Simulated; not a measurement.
# Sn4Zn4Rb2, r2SCAN: a self-consistent calculation at fixed positions

Program: an electronic-structure code (development build), plane waves with its own PAW datasets. The cell is a known structure type with other elements put in, then strained and with its atoms displaced. It was generated, and needn't be a real material.

## Input

Lengths are in Å, energies in eV and positions fractional. Keys for the starting density, mixing and convergence are left out.

```yaml
crystal:
  lattice:
    - [4.66129, 0.091926, -0.036792]
    - [0.091926, 4.665302, -0.118128]
    - [-0.088882, -0.285371, 11.339211]
  atoms:
    - { symbol: Sn, position: [0.996868, 0.499711, 0.867997] }
    - { symbol: Sn, position: [0.522475, 0.986396, 0.149784] }
    - { symbol: Zn, position: [0.980231, 0.52049, 0.623129] }
    - { symbol: Zn, position: [0.483391, 0.98365, 0.383524] }
    - { symbol: Rb, position: [0.029077, 0.530865, 0.271614] }
    - { symbol: Rb, position: [0.516434, 0.993945, 0.747406] }
    - { symbol: Sn, position: [0.013482, 0.032928, 0.508534] }
    - { symbol: Sn, position: [0.515664, 0.533155, 0.506408] }
    - { symbol: Zn, position: [0.03216, 0.002274, 0.001622] }
    - { symbol: Zn, position: [0.525432, 0.525794, 0.999086] }
kpoints:
  mp_grid: { grid: [4, 4, 2], shift: [0.5, 0.5, 0.0] }
magnetization:
  spin_polarized: false
scf:
  occupations: { method: fermi_dirac, width: 0.0372 }
  lower_state_search: "off"
hamiltonian:
  pseudopotentials: { kind: paw }
  xc: r2scan
basis:
  ecutwfc: 500
```

## Result

- Free energy: -44013.3032 eV per cell, -4401.3303 eV per atom (its zero depends on the PAW datasets)
- Energy extrapolated to zero smearing: -44013.2952 eV per cell
- Valence electrons: 122
- k-points at the start of the run: 16
- Spin: not polarised

Electrons near each atom are the smooth valence density's integral over a sphere (radii in Å: Sn 1.40, Zn 1.40, Rb 1.40). The spheres may overlap, only waves up to 11 Å⁻¹ are summed, and the values aren't ionic charges.

| Atom | Electrons |
|---|---|
| Sn 1 | 12.30 |
| Sn 2 | 12.28 |
| Zn 3 | 11.43 |
| Zn 4 | 11.41 |
| Rb 5 | 7.53 |
| Rb 6 | 7.55 |
| Sn 7 | 12.36 |
| Sn 8 | 12.37 |
| Zn 9 | 11.09 |
| Zn 10 | 11.13 |

Long-wave Fourier components of the smooth valence density, as its integral over the cell times exp(-iG·r), in electrons:

| h k l | d, Å | Re | Im |
|---|---|---|---|
| 0 0 1 | 11.328 | -4.75 | 0.69 |
| 0 0 2 | 5.664 | 27.7 | -0.18 |
| 1 0 0 | 4.658 | -0.04 | 1.18 |
| 0 1 0 | 4.658 | 0.22 | 6.21 |
| 0 1 -1 | 4.386 | -1.88 | 18.3 |
| 1 0 -1 | 4.330 | 2.71 | -17.5 |
| 1 0 1 | 4.287 | -1.71 | 18.4 |
| 0 1 1 | 4.234 | 1.01 | -17.8 |
| 0 0 3 | 3.776 | -2.85 | 4.26 |
| 0 1 -2 | 3.689 | -2.19 | 2.25 |
| 1 0 -2 | 3.623 | -1.98 | -1.26 |
| 1 0 2 | 3.573 | 4.78 | 0.40 |
| 0 1 2 | 3.513 | -0.73 | -1.65 |
| 1 1 0 | 3.360 | -10.3 | -9.53 |

This state isn't known to be the ground state.
